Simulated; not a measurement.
# Se8Ti4Na4, a composed functional +U: a self-consistent calculation at fixed positions

Program: an electronic-structure code (development build), plane waves with its own PAW datasets. The cell is a known structure type with other elements put in, at an estimated volume. It was generated, and needn't be a real material.

## Input

Lengths are in Å, energies in eV and positions fractional. Keys for the starting density, mixing and convergence are left out.

```yaml
crystal:
  lattice:
    - [0.0, 5.96477969, 0.0]
    - [3.44377155, 0.0, 0.0]
    - [0.0, 0.0, 15.22353337]
  atoms:
    - { symbol: Se, position: [0.33335, 0.99995, 0.141], spin: 0.0 }
    - { symbol: Se, position: [0.83335, 0.49995, 0.141], spin: 0.0 }
    - { symbol: Se, position: [0.16665, 0.49995, 0.641], spin: 0.0 }
    - { symbol: Se, position: [0.66665, 0.99995, 0.641], spin: 0.0 }
    - { symbol: Se, position: [0.33335, 0.99995, 0.359], spin: 0.0 }
    - { symbol: Se, position: [0.83335, 0.49995, 0.359], spin: 0.0 }
    - { symbol: Se, position: [0.1667, 0.5, 0.859], spin: 0.0 }
    - { symbol: Se, position: [0.6667, 0.0, 0.859], spin: 0.0 }
    - { symbol: Ti, position: [0.0, 0.0, 0.25], spin: 1.0 }
    - { symbol: Ti, position: [0.5, 0.5, 0.25], spin: 1.0 }
    - { symbol: Ti, position: [0.0, 0.0, 0.75], spin: -1.0 }
    - { symbol: Ti, position: [0.5, 0.5, 0.75], spin: -1.0 }
    - { symbol: Na, position: [0.0, 0.0, 0.0], spin: 0.0 }
    - { symbol: Na, position: [0.5, 0.5, 0.0], spin: 0.0 }
    - { symbol: Na, position: [0.0, 0.0, 0.5], spin: 0.0 }
    - { symbol: Na, position: [0.5, 0.5, 0.5], spin: 0.0 }
kpoints:
  mp_grid: { grid: [3, 5, 2], shift: [0.0, 0.5, 0.5] }
magnetization:
  spin_polarized: true
scf:
  occupations: { method: fermi_dirac, width: 0.0129 }
  lower_state_search: "off"
hamiltonian:
  pseudopotentials: { kind: paw }
  xc:
    exchange: { pbe: { weight: 1.0, kappa: 1.003, mu: 0.19 } }
    correlation: { lda: 1.0 }
  hubbard:
    projectors: all-electron-ortho-atomic
    sites: [{ species: Ti, l: d, u: 3.06, j: 0.5 }]
basis:
  ecutwfc: 420
```

## Result

- Free energy: -60000.3516 eV per cell, -3750.0220 eV per atom (its zero depends on the PAW datasets)
- Energy extrapolated to zero smearing: -60000.3516 eV per cell
- Valence electrons: 212
- k-points at the start of the run: 15
- Spin: collinear

Electrons near each atom are the smooth valence density's integral over a sphere (radii in Å: Se 1.40, Ti 1.40, Na 1.40). The spheres may overlap, only waves up to 11 Å⁻¹ are summed, and the values aren't ionic charges. The spin moments are the program's own, from other spheres that don't overlap.

| Atom | Electrons | Spin moment, μB |
|---|---|---|
| Se 1 | 15.23 | -0.06 |
| Se 2 | 15.23 | -0.06 |
| Se 3 | 15.23 | 0.06 |
| Se 4 | 15.23 | 0.06 |
| Se 5 | 15.23 | -0.06 |
| Se 6 | 15.23 | -0.06 |
| Se 7 | 15.23 | 0.06 |
| Se 8 | 15.23 | 0.06 |
| Ti 9 | 11.00 | 0.84 |
| Ti 10 | 11.00 | 0.84 |
| Ti 11 | 11.00 | -0.84 |
| Ti 12 | 11.00 | -0.84 |
| Na 13 | 8.29 | 0.00 |
| Na 14 | 8.29 | 0.00 |
| Na 15 | 8.29 | 0.00 |
| Na 16 | 8.29 | 0.00 |

Long-wave Fourier components of the smooth valence density, as the integral over the cell of the density times exp(-iG·r), in electrons:

| h k l | d, Å | Re | Im |
|---|---|---|---|
| 0 0 2 | 7.612 | -34.0 | 0.00 |
| 0 0 4 | 3.806 | -29.6 | 0.00 |
| 1 1 0 | 2.982 | 12.0 | -0.01 |
| 1 -1 0 | 2.982 | 12.0 | 0.01 |
| 2 0 0 | 2.982 | 12.1 | 0.01 |
| 1 1 1 | 2.927 | -58.0 | -0.01 |
| 1 1 -1 | 2.927 | 58.0 | 0.01 |
| 1 -1 1 | 2.927 | -58.0 | 0.02 |
| 1 -1 -1 | 2.927 | 58.0 | -0.02 |
| 2 0 1 | 2.927 | 58.0 | 0.00 |
| 2 0 -1 | 2.927 | -58.0 | 0.01 |
| 1 1 2 | 2.777 | 6.63 | 0.01 |
| 1 1 -2 | 2.777 | 6.64 | -0.01 |
| 1 -1 2 | 2.777 | 6.64 | 0.00 |

This state isn't known to be the ground state.
